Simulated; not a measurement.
# Ge4Mg2Y4, r2SCAN: a self-consistent calculation at fixed positions

Program: an electronic-structure code (development build), plane waves with its own PAW datasets. The cell is disordered. It was generated, and needn't be a real material.

## Input

Lengths are in Å, energies in eV and positions fractional. Keys for the starting density, mixing and convergence are left out.

```yaml
crystal:
  lattice:
    - [5.647271, 0.383469, 0.627673]
    - [-0.688915, 6.063015, -0.524698]
    - [0.417271, 0.771643, 7.043482]
  atoms:
    - { symbol: Ge, position: [0.634625, 0.629371, 0.866167] }
    - { symbol: Ge, position: [0.727799, 0.770836, 0.17272] }
    - { symbol: Ge, position: [0.980192, 0.925623, 0.713379] }
    - { symbol: Ge, position: [0.178012, 0.282303, 0.695107] }
    - { symbol: Mg, position: [0.309317, 0.915458, 0.229971] }
    - { symbol: Mg, position: [0.905403, 0.13713, 0.275537] }
    - { symbol: "Y", position: [0.514491, 0.94836, 0.598959] }
    - { symbol: "Y", position: [0.127756, 0.537106, 0.018773] }
    - { symbol: "Y", position: [0.916855, 0.560695, 0.487694] }
    - { symbol: "Y", position: [0.450096, 0.37642, 0.322205] }
kpoints:
  mp_grid: { grid: [3, 3, 3], shift: [0.0, 0.0, 0.0] }
magnetization:
  spin_polarized: false
scf:
  occupations: { method: cold, width: 0.0487 }
  lower_state_search: "off"
hamiltonian:
  pseudopotentials: { kind: paw }
  xc: r2scan
basis:
  ecutwfc: 500
```

## Result

- Free energy: -36503.6023 eV per cell, -3650.3602 eV per atom (its zero depends on the PAW datasets)
- Energy extrapolated to zero smearing: -36503.6014 eV per cell
- Valence electrons: 120
- k-points at the start of the run: 14
- Spin: not polarised

Electrons near each atom are the smooth valence density's integral over a sphere (radii in Å: Ge 1.40, Mg 1.40, Y 1.40). The spheres may overlap, only waves up to 11 Å⁻¹ are summed, and the values aren't ionic charges.

| Atom | Electrons |
|---|---|
| Ge 1 | 13.03 |
| Ge 2 | 13.17 |
| Ge 3 | 13.02 |
| Ge 4 | 13.13 |
| Mg 5 | 9.07 |
| Mg 6 | 9.12 |
| Y 7 | 8.89 |
| Y 8 | 8.92 |
| Y 9 | 8.97 |
| Y 10 | 8.97 |

Long-wave Fourier components of the smooth valence density, as its integral over the cell times exp(-iG·r), in electrons:

| h k l | d, Å | Re | Im |
|---|---|---|---|
| 0 0 1 | 6.986 | -4.74 | 0.03 |
| 0 1 0 | 6.113 | 0.39 | 14.6 |
| 1 0 0 | 5.598 | 8.66 | 4.87 |
| 1 0 1 | 4.800 | 2.60 | 13.1 |
| 0 1 1 | 4.661 | -8.33 | 13.4 |
| 0 1 -1 | 4.543 | -11.8 | 16.0 |
| 1 -1 0 | 4.253 | 26.1 | 6.75 |
| 1 0 -1 | 4.035 | -10.2 | -4.20 |
| 1 1 0 | 4.014 | -18.9 | -8.16 |
| 1 -1 1 | 3.836 | 5.76 | 20.1 |
| 1 1 1 | 3.718 | 3.31 | -9.52 |
| 0 0 2 | 3.493 | -29.2 | -10.4 |
| 1 -1 -1 | 3.459 | 7.48 | -8.95 |
| 1 1 -1 | 3.283 | 0.28 | 2.30 |

This state isn't known to be the ground state.
